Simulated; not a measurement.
# I4Tl2Ag2, HSE06: a self-consistent calculation at fixed positions

Program: an electronic-structure code (development build), plane waves with its own PAW datasets. The cell is strained, with displaced atoms. It was generated, and needn't be a real material.

## Input

Lengths are in Å, energies in eV and positions fractional. Keys for the starting density, mixing and convergence are left out.

```yaml
crystal:
  lattice:
    - [-4.210483, 4.215941, 3.935386]
    - [4.146794, -4.171325, 3.817466]
    - [4.198456, 4.159298, -3.886809]
  atoms:
    - { symbol: I, position: [0.73798, 0.204775, 0.854107] }
    - { symbol: I, position: [0.205671, 0.357667, 0.493619] }
    - { symbol: I, position: [0.292823, 0.829785, 0.14141] }
    - { symbol: I, position: [0.846727, 0.72004, 0.517097] }
    - { symbol: Tl, position: [0.217808, 0.226286, 0.029678] }
    - { symbol: Tl, position: [0.80656, 0.752935, 0.020341] }
    - { symbol: Ag, position: [0.146836, 0.648473, 0.434706] }
    - { symbol: Ag, position: [0.719428, 0.21186, 0.514893] }
kpoints:
  mp_grid: { grid: [2, 2, 2], shift: [0, 0, 0] }
magnetization:
  spin_polarized: false
scf:
  occupations: { method: fermi_dirac, width: 0.0108 }
hamiltonian:
  pseudopotentials: { kind: paw }
  xc: hse06
total_charge: -2
basis:
  ecutwfc: 420
```

## Result

The hybrid ran on the mesh above. Its free energy and density were then corrected to a 3×3×3 mesh, by adding the change that a PBE run showed between the two meshes.

- Free energy: -68136.0283 eV per cell, -8517.0035 eV per atom (its zero depends on the PAW datasets)
- Valence electrons: 134
- k-points at the start of the run: 8
- Spin: not polarised

Electrons near each atom are the smooth valence density's integral over a sphere (radii in Å: I 1.40, Tl 1.40, Ag 1.40). The spheres may overlap, only waves up to 11 Å⁻¹ are summed, and the values aren't ionic charges.

| Atom | Electrons |
|---|---|
| I 1 | 15.32 |
| I 2 | 15.33 |
| I 3 | 15.21 |
| I 4 | 15.22 |
| Tl 5 | 11.30 |
| Tl 6 | 11.30 |
| Ag 7 | 18.33 |
| Ag 8 | 18.24 |

Long-wave Fourier components of the smooth valence density, as its integral over the cell times exp(-iG·r), in electrons:

| h k l | d, Å | Re | Im |
|---|---|---|---|
| 1 -1 0 | 5.919 | -22.6 | -1.18 |
| 0 0 1 | 5.903 | -21.9 | -7.29 |
| 1 0 -1 | 5.727 | 16.0 | -0.06 |
| 1 0 0 | 5.722 | 20.1 | 1.20 |
| 0 1 -1 | 5.656 | 0.33 | -1.13 |
| 0 1 0 | 5.633 | -5.00 | -0.97 |
| 1 -1 1 | 4.187 | 11.7 | -2.47 |
| 1 -1 -1 | 4.172 | 18.4 | -6.87 |
| 1 1 -1 | 3.876 | 7.36 | -34.9 |
| 2 -1 0 | 3.397 | 21.1 | -6.06 |
| 2 -1 -1 | 3.394 | -31.6 | 2.43 |
| 1 0 -2 | 3.374 | 26.1 | -2.97 |
| 1 0 1 | 3.371 | -37.1 | -3.99 |
| 0 1 -2 | 3.364 | -23.6 | 6.89 |

This state isn't known to be the ground state.
